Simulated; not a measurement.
# Ba2Te8Al4, r2SCAN: a self-consistent calculation at fixed positions

Program: an electronic-structure code (development build), plane waves with its own PAW datasets. The cell is a slab in vacuum. It was generated, and needn't be a real material.

## Input

Lengths are in Å, energies in eV and positions fractional. Keys for the starting density, mixing and convergence are left out.

```yaml
crystal:
  lattice:
    - [8.488122, 0.0, 0.0]
    - [0.273096, 11.040067, 0.0]
    - [0.0, 0.0, 17.511835]
  atoms:
    - { symbol: Ba, position: [0.263555, 0.342544, 0.06264] }
    - { symbol: Ba, position: [0.731191, 0.00948, 0.250753] }
    - { symbol: Te, position: [0.935598, 0.153185, 0.039125] }
    - { symbol: Te, position: [0.407025, 0.035068, 0.092214] }
    - { symbol: Te, position: [0.555329, 0.763144, 0.252051] }
    - { symbol: Te, position: [0.056382, 0.833437, 0.221859] }
    - { symbol: Te, position: [0.941692, 0.55711, 0.08397] }
    - { symbol: Te, position: [0.422826, 0.651843, 0.071089] }
    - { symbol: Te, position: [0.586533, 0.332301, 0.195542] }
    - { symbol: Te, position: [0.069022, 0.236079, 0.266548] }
    - { symbol: Al, position: [0.764086, 0.358195, 0.068339] }
    - { symbol: Al, position: [0.233767, 0.026614, 0.218078] }
    - { symbol: Al, position: [0.735626, 0.549214, 0.224284] }
    - { symbol: Al, position: [0.260456, 0.837819, 0.067244] }
kpoints:
  mp_grid: { grid: [2, 2, 1], shift: [0.0, 0.0, 0.0] }
magnetization:
  spin_polarized: false
scf:
  occupations: { method: fermi_dirac }
  lower_state_search: "off"
hamiltonian:
  pseudopotentials: { kind: paw }
  xc: r2scan
basis:
  ecutwfc: 500
```

## Result

- Free energy: -70053.7891 eV per cell, -5003.8421 eV per atom (its zero depends on the PAW datasets)
- Energy extrapolated to zero smearing: -70053.7009 eV per cell
- Valence electrons: 160
- k-points at the start of the run: 4
- Spin: not polarised

Electrons near each atom are the smooth valence density's integral over a sphere (radii in Å: Ba 1.40, Te 1.40, Al 1.40). The spheres may overlap, only waves up to 11 Å⁻¹ are summed, and the values aren't ionic charges.

| Atom | Electrons |
|---|---|
| Ba 1 | 7.29 |
| Ba 2 | 7.33 |
| Te 3 | 14.06 |
| Te 4 | 14.19 |
| Te 5 | 14.08 |
| Te 6 | 14.09 |
| Te 7 | 14.05 |
| Te 8 | 14.12 |
| Te 9 | 14.12 |
| Te 10 | 14.02 |
| Al 11 | 1.79 |
| Al 12 | 1.80 |
| Al 13 | 1.58 |
| Al 14 | 1.87 |

Long-wave Fourier components of the smooth valence density, as its integral over the cell times exp(-iG·r), in electrons:

| h k l | d, Å | Re | Im |
|---|---|---|---|
| 0 0 1 | 17.512 | 77.3 | -110 |
| 0 1 0 | 11.040 | 7.00 | -5.38 |
| 0 1 1 | 9.339 | -4.18 | -15.0 |
| 0 1 -1 | 9.339 | -5.93 | 2.68 |
| 0 0 2 | 8.756 | -23.1 | -67.7 |
| 1 0 0 | 8.486 | 1.47 | -2.67 |
| 1 0 1 | 7.636 | 1.85 | -5.72 |
| 1 0 -1 | 7.636 | -2.75 | -9.62 |
| 0 1 2 | 6.860 | -13.9 | -1.52 |
| 0 1 -2 | 6.860 | -12.9 | -15.0 |
| 1 1 0 | 6.810 | 6.18 | -24.2 |
| 1 -1 0 | 6.649 | 0.51 | 12.0 |
| 1 1 1 | 6.347 | -10.0 | -14.3 |
| 1 1 -1 | 6.347 | 17.4 | -6.93 |

This state isn't known to be the ground state.
